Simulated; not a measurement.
# Rb7Sb, a composed functional: a self-consistent calculation at fixed positions

Program: an electronic-structure code (development build), plane waves with its own PAW datasets. The system is an isolated atom, molecule or cluster in a periodic box.

## Input

Lengths are in Å, energies in eV and positions fractional. Keys for the starting density, mixing and convergence are left out.

```yaml
crystal:
  lattice:
    - [17.837476, 0.0, 0.0]
    - [0.0, 15.496453, 0.0]
    - [0.0, 0.0, 21.467887]
  atoms:
    - { symbol: Rb, position: [0.521091649, 0.378751298, 0.562821453] }
    - { symbol: Rb, position: [0.520177448, 0.633066168, 0.528116339] }
    - { symbol: Rb, position: [0.476086371, 0.390777348, 0.746170671] }
    - { symbol: Rb, position: [0.321719809, 0.619488742, 0.437881259] }
    - { symbol: Rb, position: [0.303855387, 0.358972036, 0.436158085] }
    - { symbol: Rb, position: [0.346350178, 0.349758303, 0.252470739] }
    - { symbol: Rb, position: [0.493783959, 0.650241697, 0.747529261] }
    - { symbol: Sb, position: [0.696144613, 0.5184809, 0.545501887] }
kpoints:
  mp_grid: { grid: [1, 1, 1], shift: [0, 0, 0] }
magnetization:
  spin_polarized: false
scf:
  occupations: { method: fermi_dirac }
hamiltonian:
  pseudopotentials: { kind: paw }
  xc:
    exchange: hjs_pbesol
    correlation: pbesol
    exx: { coeff: 0.227, omega: 0.281 }
basis:
  ecutwfc: 420
```

## Result

- Free energy: -29049.3204 eV per cell, -3631.1650 eV per atom (its zero depends on the PAW datasets)
- Valence electrons: 78
- k-points at the start of the run: 1
- Spin: not polarised

Electrons near each atom are the smooth valence density's integral over a sphere (radii in Å: Rb 1.40, Sb 1.40). The spheres may overlap, only waves up to 11 Å⁻¹ are summed, and the values aren't ionic charges.

| Atom | Electrons |
|---|---|
| Rb 1 | 7.44 |
| Rb 2 | 7.45 |
| Rb 3 | 7.43 |
| Rb 4 | 7.43 |
| Rb 5 | 7.44 |
| Rb 6 | 7.43 |
| Rb 7 | 7.43 |
| Sb 8 | 12.90 |

Long-wave Fourier components of the smooth valence density, as its integral over the cell times exp(-iG·r), in electrons:

| h k l | d, Å | Re | Im |
|---|---|---|---|
| 0 0 1 | 21.468 | -48.1 | 11.2 |
| 1 0 0 | 17.837 | -50.9 | -8.11 |
| 0 1 0 | 15.496 | -55.6 | -4.05 |
| 1 0 1 | 13.720 | 11.3 | -16.7 |
| 1 0 -1 | 13.720 | 43.2 | 14.5 |
| 0 1 1 | 12.565 | 28.4 | -11.3 |
| 0 1 -1 | 12.565 | 44.4 | 8.13 |
| 1 1 0 | 11.698 | 26.3 | 1.26 |
| 1 -1 0 | 11.698 | 43.7 | -0.73 |
| 0 0 2 | 10.734 | 12.7 | -5.35 |
| 1 1 1 | 10.272 | -1.93 | 22.9 |
| 1 1 -1 | 10.272 | -32.3 | -9.89 |
| 1 -1 1 | 10.272 | -15.5 | 9.69 |
| 1 -1 -1 | 10.272 | -29.2 | -2.72 |

This state isn't known to be the ground state.
